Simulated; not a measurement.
# Sc2Si2Te2, a composed functional: a self-consistent calculation at fixed positions

Program: an electronic-structure code (development build), plane waves with its own PAW datasets. The cell is a known structure type with other elements put in, then strained and with its atoms displaced. It was generated, and needn't be a real material.

## Input

Lengths are in Å, energies in eV and positions fractional. Keys for the starting density, mixing and convergence are left out.

```yaml
crystal:
  lattice:
    - [-0.131313, 4.518602, -0.104418]
    - [4.472574, -0.131313, 0.061593]
    - [2.058012, 2.384566, -7.880035]
  atoms:
    - { symbol: Sc, position: [0.490219, 0.007887, 0.99898] }
    - { symbol: Sc, position: [0.008504, 0.498368, 0.007782] }
    - { symbol: Si, position: [0.117733, 0.128419, 0.763602] }
    - { symbol: Si, position: [0.863226, 0.880784, 0.238875] }
    - { symbol: Te, position: [0.334183, 0.338372, 0.344394] }
    - { symbol: Te, position: [0.696647, 0.68929, 0.643417] }
kpoints:
  mp_grid: { grid: [4, 4, 3], shift: [0.0, 0.0, 0.5] }
magnetization:
  spin_polarized: false
scf:
  occupations: { method: cold, width: 0.0238 }
  lower_state_search: "off"
hamiltonian:
  pseudopotentials: { kind: paw }
  xc:
    exchange: { pbe: { weight: 1.0, kappa: 0.714, mu: 0.1541 } }
    correlation: pbe
basis:
  ecutwfc: 420
```

## Result

- Free energy: -19320.0412 eV per cell, -3220.0069 eV per atom (its zero depends on the PAW datasets)
- Energy extrapolated to zero smearing: -19320.0411 eV per cell
- Valence electrons: 62
- k-points at the start of the run: 26
- Spin: not polarised

Electrons near each atom are the smooth valence density's integral over a sphere (radii in Å: Sc 1.40, Si 1.40, Te 1.40). The spheres may overlap, only waves up to 11 Å⁻¹ are summed, and the values aren't ionic charges.

| Atom | Electrons |
|---|---|
| Sc 1 | 9.47 |
| Sc 2 | 9.49 |
| Si 3 | 2.91 |
| Si 4 | 2.95 |
| Te 5 | 13.88 |
| Te 6 | 13.87 |

Long-wave Fourier components of the smooth valence density, as its integral over the cell times exp(-iG·r), in electrons:

| h k l | d, Å | Re | Im |
|---|---|---|---|
| 0 0 1 | 7.850 | 3.14 | -1.08 |
| 1 0 1 | 4.388 | -8.39 | -0.54 |
| 0 1 0 | 4.325 | -7.74 | 0.37 |
| 1 0 0 | 4.282 | -6.97 | 0.22 |
| 0 1 1 | 4.266 | -7.61 | 0.36 |
| 0 0 2 | 3.925 | 4.76 | -1.14 |
| 1 0 2 | 3.497 | 19.2 | -2.09 |
| 0 1 -1 | 3.442 | 18.6 | -3.35 |
| 0 1 2 | 3.354 | 18.7 | 0.22 |
| 1 0 -1 | 3.341 | 18.2 | -3.20 |
| 1 -1 0 | 3.268 | 9.13 | -0.30 |
| 1 1 1 | 3.086 | 8.39 | -2.27 |
| 1 -1 1 | 3.075 | -23.1 | -0.33 |
| 1 -1 -1 | 2.962 | -23.5 | 0.02 |

This state isn't known to be the ground state.
